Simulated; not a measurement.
# Co2Cl2O2, PBE: a self-consistent calculation at fixed positions

Program: an electronic-structure code (development build), plane waves with its own PAW datasets. The cell is a known structure type with other elements put in, at an estimated volume. It was generated, and needn't be a real material.

## Input

Lengths are in Å, energies in eV and positions fractional. Keys for the starting density, mixing and convergence are left out.

```yaml
crystal:
  lattice:
    - [3.67474924, 0.0, 0.0]
    - [0.0, 3.27721631, 0.0]
    - [0.0, 0.0, 7.78581336]
  atoms:
    - { symbol: Co, position: [0.0, 0.5, 0.122] }
    - { symbol: Co, position: [0.5, 0.0, 0.878] }
    - { symbol: Cl, position: [0.0, 0.0, 0.32] }
    - { symbol: Cl, position: [0.5, 0.5, 0.68] }
    - { symbol: O, position: [0.0, 0.0, 0.935] }
    - { symbol: O, position: [0.5, 0.5, 0.065] }
kpoints:
  mp_grid: { grid: [5, 6, 3], shift: [0.5, 0.5, 0.0] }
magnetization:
  spin_polarized: false
scf:
  occupations: { method: fermi_dirac }
  lower_state_search: "off"
hamiltonian:
  pseudopotentials: { kind: paw }
  xc: pbe
basis:
  ecutwfc: 420
```

## Result

- Free energy: -13545.4923 eV per cell, -2257.5820 eV per atom (its zero depends on the PAW datasets)
- Energy extrapolated to zero smearing: -13545.4343 eV per cell
- Valence electrons: 60
- k-points at the start of the run: 18
- Spin: not polarised

Electrons near each atom are the smooth valence density's integral over a sphere (radii in Å: Co 1.39, Cl 1.28, O 0.95). The spheres may overlap, only waves up to 11 Å⁻¹ are summed, and the values aren't ionic charges.

| Atom | Electrons |
|---|---|
| Co 1 | 17.12 |
| Co 2 | 17.12 |
| Cl 3 | 6.21 |
| Cl 4 | 6.21 |
| O 5 | 5.61 |
| O 6 | 5.61 |

Long-wave Fourier components of the smooth valence density, as its integral over the cell times exp(-iG·r), in electrons:

| h k l | d, Å | Re | Im |
|---|---|---|---|
| 0 0 1 | 7.786 | 28.3 | 0.00 |
| 0 0 2 | 3.893 | 1.90 | 0.00 |
| 1 0 1 | 3.323 | 0.00 | -21.5 |
| 1 0 -1 | 3.323 | 0.00 | 21.5 |
| 0 1 1 | 3.021 | 0.00 | 14.4 |
| 0 1 -1 | 3.021 | 0.00 | -14.4 |
| 1 0 2 | 2.672 | 0.00 | -13.2 |
| 1 0 -2 | 2.672 | 0.00 | 13.2 |
| 0 0 3 | 2.595 | -7.42 | 0.00 |
| 0 1 2 | 2.507 | 0.00 | 32.1 |
| 0 1 -2 | 2.507 | 0.00 | -32.1 |
| 1 1 0 | 2.446 | -9.87 | 0.00 |
| 1 -1 0 | 2.446 | -9.87 | 0.00 |
| 1 1 1 | 2.333 | -10.7 | 0.00 |

This state isn't known to be the ground state.
